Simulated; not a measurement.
# Sc2Pt2TiH2, PBEsol: a self-consistent calculation at fixed positions

Program: an electronic-structure code (development build), plane waves with its own PAW datasets. The cell is a stack of two films. It was generated, and needn't be a real material.

## Input

Lengths are in Å, energies in eV and positions fractional. Keys for the starting density, mixing and convergence are left out.

```yaml
crystal:
  lattice:
    - [3.194021, 0.021907, 0.12689]
    - [-0.026365, -3.847612, 0.104393]
    - [0.305661, -0.208953, 8.079401]
  atoms:
    - { symbol: Sc, position: [0.562587, 0.18796, 0.087154] }
    - { symbol: Sc, position: [0.563658, 0.19663, 0.449769] }
    - { symbol: Pt, position: [0.074666, 0.689524, 0.271344] }
    - { symbol: Pt, position: [0.061871, 0.685859, 0.636463] }
    - { symbol: Ti, position: [0.112163, 0.715912, 0.86754] }
    - { symbol: H, position: [0.591266, 0.964852, 0.868494] }
    - { symbol: H, position: [0.592644, 0.463396, 0.868307] }
kpoints:
  mp_grid: { grid: [6, 5, 3], shift: [0.5, 0.5, 0.0] }
magnetization:
  spin_polarized: false
scf:
  occupations: { method: fermi_dirac }
hamiltonian:
  pseudopotentials: { kind: paw }
  xc: pbesol
basis:
  ecutwfc: 420
```

## Result

- Free energy: -31497.1247 eV per cell, -4499.5892 eV per atom (its zero depends on the PAW datasets)
- Energy extrapolated to zero smearing: -31497.0395 eV per cell
- Valence electrons: 72
- k-points at the start of the run: 45
- Spin: not polarised

Electrons near each atom are the smooth valence density's integral over a sphere (radii in Å: Sc 1.40, Pt 1.40, Ti 1.40, H 0.66). The spheres may overlap, only waves up to 11 Å⁻¹ are summed, and the values aren't ionic charges.

| Atom | Electrons |
|---|---|
| Sc 1 | 9.70 |
| Sc 2 | 9.61 |
| Pt 3 | 17.00 |
| Pt 4 | 17.60 |
| Ti 5 | 12.46 |
| H 6 | 0.71 |
| H 7 | 0.70 |

Long-wave Fourier components of the smooth valence density, as its integral over the cell times exp(-iG·r), in electrons:

| h k l | d, Å | Re | Im |
|---|---|---|---|
| 0 0 1 | 8.052 | -5.37 | -2.66 |
| 0 0 2 | 4.026 | -6.06 | -1.59 |
| 0 1 0 | 3.843 | -6.44 | 18.5 |
| 0 1 1 | 3.543 | -6.00 | -5.41 |
| 0 1 -1 | 3.398 | 11.1 | -0.28 |
| 1 0 0 | 3.187 | 13.2 | -8.65 |
| 1 0 1 | 3.045 | -1.18 | 6.55 |
| 1 0 -1 | 2.887 | -7.30 | -5.48 |
| 0 1 2 | 2.858 | 5.56 | -17.8 |
| 0 1 -2 | 2.708 | 8.29 | -18.1 |
| 0 0 3 | 2.684 | 1.95 | 8.59 |
| 1 0 2 | 2.599 | -14.5 | 6.66 |
| 1 -1 0 | 2.474 | -24.9 | -23.2 |
| 1 1 0 | 2.433 | 3.88 | 32.7 |

This state isn't known to be the ground state.
